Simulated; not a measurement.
# Cs2Hf2Zn2Se5, a composed functional +U: a self-consistent calculation at fixed positions

Program: an electronic-structure code (development build), plane waves with its own PAW datasets. The cell is a crystal's, with a point defect. It was generated, and needn't be a real material.

## Input

Lengths are in Å, energies in eV and positions fractional. Keys for the starting density, mixing and convergence are left out.

```yaml
crystal:
  lattice:
    - [4.250475, -0.023508, -0.020629]
    - [2.170271, -8.102497, -0.041255]
    - [0.054567, -0.042724, -11.198791]
  atoms:
    - { symbol: Cs, position: [0.799669, 0.485949, 0.740336] }
    - { symbol: Cs, position: [0.215961, 0.452091, 0.275238] }
    - { symbol: Hf, position: [0.014606, 0.994673, 0.021408] }
    - { symbol: Hf, position: [0.979722, 0.03494, 0.517488] }
    - { symbol: Zn, position: [0.428978, 0.057152, 0.764375] }
    - { symbol: Zn, position: [0.588087, 0.896605, 0.239668] }
    - { symbol: Se, position: [0.385993, 0.269212, 0.969902] }
    - { symbol: Se, position: [0.633557, 0.769641, 0.428678] }
    - { symbol: Se, position: [0.570446, 0.721654, 0.057826] }
    - { symbol: Se, position: [0.316931, 0.286855, 0.570351] }
    - { symbol: Se, position: [0.045058, 0.868096, 0.74582] }
kpoints:
  mp_grid: { grid: [5, 3, 2], shift: [0.0, 0.0, 0.0] }
magnetization:
  spin_polarized: false
scf:
  occupations: { method: fermi_dirac }
  lower_state_search: "off"
hamiltonian:
  pseudopotentials: { kind: paw }
  xc: { exchange: { rpbe: 0.63, slater: 0.37 }, correlation: lda }
  hubbard:
    projectors: all-electron-ortho-atomic
    sites: [{ species: Hf, l: d, u_eff: 4.89 }]
basis:
  ecutwfc: 420
```

## Result

- Free energy: -76651.3933 eV per cell, -6968.3085 eV per atom (its zero depends on the PAW datasets)
- Energy extrapolated to zero smearing: -76651.3689 eV per cell
- Valence electrons: 174
- k-points at the start of the run: 16
- Spin: not polarised

Electrons near each atom are the smooth valence density's integral over a sphere (radii in Å: Cs 1.40, Hf 1.40, Zn 1.40, Se 1.40). The spheres may overlap, only waves up to 11 Å⁻¹ are summed, and the values aren't ionic charges.

| Atom | Electrons |
|---|---|
| Cs 1 | 6.74 |
| Cs 2 | 6.70 |
| Hf 3 | 23.56 |
| Hf 4 | 23.52 |
| Zn 5 | 10.98 |
| Zn 6 | 11.15 |
| Se 7 | 14.92 |
| Se 8 | 15.03 |
| Se 9 | 15.01 |
| Se 10 | 15.03 |
| Se 11 | 15.04 |

Eigenvalues of the Hubbard occupation matrices (for one spin):

- Hf 3 5d: 0.05 0.06 0.10 0.22 0.84
- Hf 4 5d: 0.06 0.07 0.08 0.22 0.77

Long-wave Fourier components of the smooth valence density, as its integral over the cell times exp(-iG·r), in electrons:

| h k l | d, Å | Re | Im |
|---|---|---|---|
| 0 0 1 | 11.198 | 1.36 | 12.3 |
| 0 1 0 | 8.090 | 56.7 | 6.89 |
| 0 1 1 | 6.582 | 19.6 | 13.6 |
| 0 1 -1 | 6.534 | -18.8 | -3.74 |
| 0 0 2 | 5.599 | 38.2 | -13.9 |
| 0 1 2 | 4.620 | 15.1 | -23.0 |
| 0 1 -2 | 4.588 | 25.5 | -10.6 |
| 1 1 0 | 4.122 | -2.77 | 0.10 |
| 1 0 0 | 4.100 | 2.96 | -7.27 |
| 0 2 0 | 4.045 | 7.39 | 19.4 |
| 1 1 1 | 3.882 | -3.92 | 9.97 |
| 1 0 1 | 3.859 | 6.28 | 10.3 |
| 1 1 -1 | 3.854 | 17.8 | -12.9 |
| 1 0 -1 | 3.841 | -25.5 | -20.0 |

A later search on this cell and these settings reached a lower state, so the state above isn't the ground state.
